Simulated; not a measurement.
# O4Bi2IEr, PBEsol: a self-consistent calculation at fixed positions

Program: an electronic-structure code (development build), plane waves with its own PAW datasets. The cell is strained, with displaced atoms. It was generated, and needn't be a real material.

## Input

Lengths are in Å, energies in eV and positions fractional. Keys for the starting density, mixing and convergence are left out.

```yaml
crystal:
  lattice:
    - [4.021207, -0.028284, -0.121296]
    - [-0.028284, 3.94408, -0.041656]
    - [-0.297938, -0.102321, 9.355863]
  atoms:
    - { symbol: O, position: [0.034408, 0.469763, 0.15795] }
    - { symbol: O, position: [0.503655, 0.995356, 0.113919] }
    - { symbol: O, position: [0.980261, 0.491804, 0.853949] }
    - { symbol: O, position: [0.519992, 0.972101, 0.878829] }
    - { symbol: Bi, position: [0.529293, 0.482941, 0.252222] }
    - { symbol: Bi, position: [0.514711, 0.529965, 0.743119] }
    - { symbol: I, position: [0.028373, 0.983712, 0.495502] }
    - { symbol: Er, position: [0.964918, 0.984569, 0.001603] }
kpoints:
  mp_grid: { grid: [5, 5, 2], shift: [0.0, 0.0, 0.0] }
magnetization:
  spin_polarized: false
scf:
  occupations: { method: fermi_dirac }
  lower_state_search: "off"
hamiltonian:
  pseudopotentials: { kind: paw }
  xc: pbesol
total_charge: 1
basis:
  ecutwfc: 420
```

## Result

- Free energy: -46144.8100 eV per cell, -5768.1013 eV per atom (its zero depends on the PAW datasets)
- Energy extrapolated to zero smearing: -46144.4973 eV per cell
- Valence electrons: 92
- k-points at the start of the run: 26
- Spin: not polarised

Electrons near each atom are the smooth valence density's integral over a sphere (radii in Å: O 0.95, Bi 1.40, I 1.40, Er 1.40). The spheres may overlap, only waves up to 11 Å⁻¹ are summed, and the values aren't ionic charges.

| Atom | Electrons |
|---|---|
| O 1 | 5.62 |
| O 2 | 5.58 |
| O 3 | 5.61 |
| O 4 | 5.62 |
| Bi 5 | 12.63 |
| Bi 6 | 12.67 |
| I 7 | 14.96 |
| Er 8 | 20.07 |

Long-wave Fourier components of the smooth valence density, as its integral over the cell times exp(-iG·r), in electrons:

| h k l | d, Å | Re | Im |
|---|---|---|---|
| 0 0 1 | 9.341 | 19.4 | -0.73 |
| 0 0 2 | 4.670 | 6.83 | 0.08 |
| 1 0 0 | 4.015 | 8.96 | 4.51 |
| 0 1 0 | 3.943 | 9.40 | 3.47 |
| 1 0 -1 | 3.775 | 4.10 | 6.88 |
| 0 1 -1 | 3.662 | 10.4 | 0.49 |
| 1 0 1 | 3.608 | 2.36 | 4.94 |
| 0 1 1 | 3.604 | 2.89 | 0.27 |
| 1 0 -2 | 3.143 | 38.9 | -1.61 |
| 0 0 3 | 3.114 | -8.39 | -0.64 |
| 0 1 -2 | 3.046 | 45.3 | 1.91 |
| 0 1 2 | 2.981 | 42.3 | 2.68 |
| 1 0 2 | 2.955 | 33.5 | 0.54 |
| 1 -1 0 | 2.835 | 20.7 | 0.57 |

This state isn't known to be the ground state.
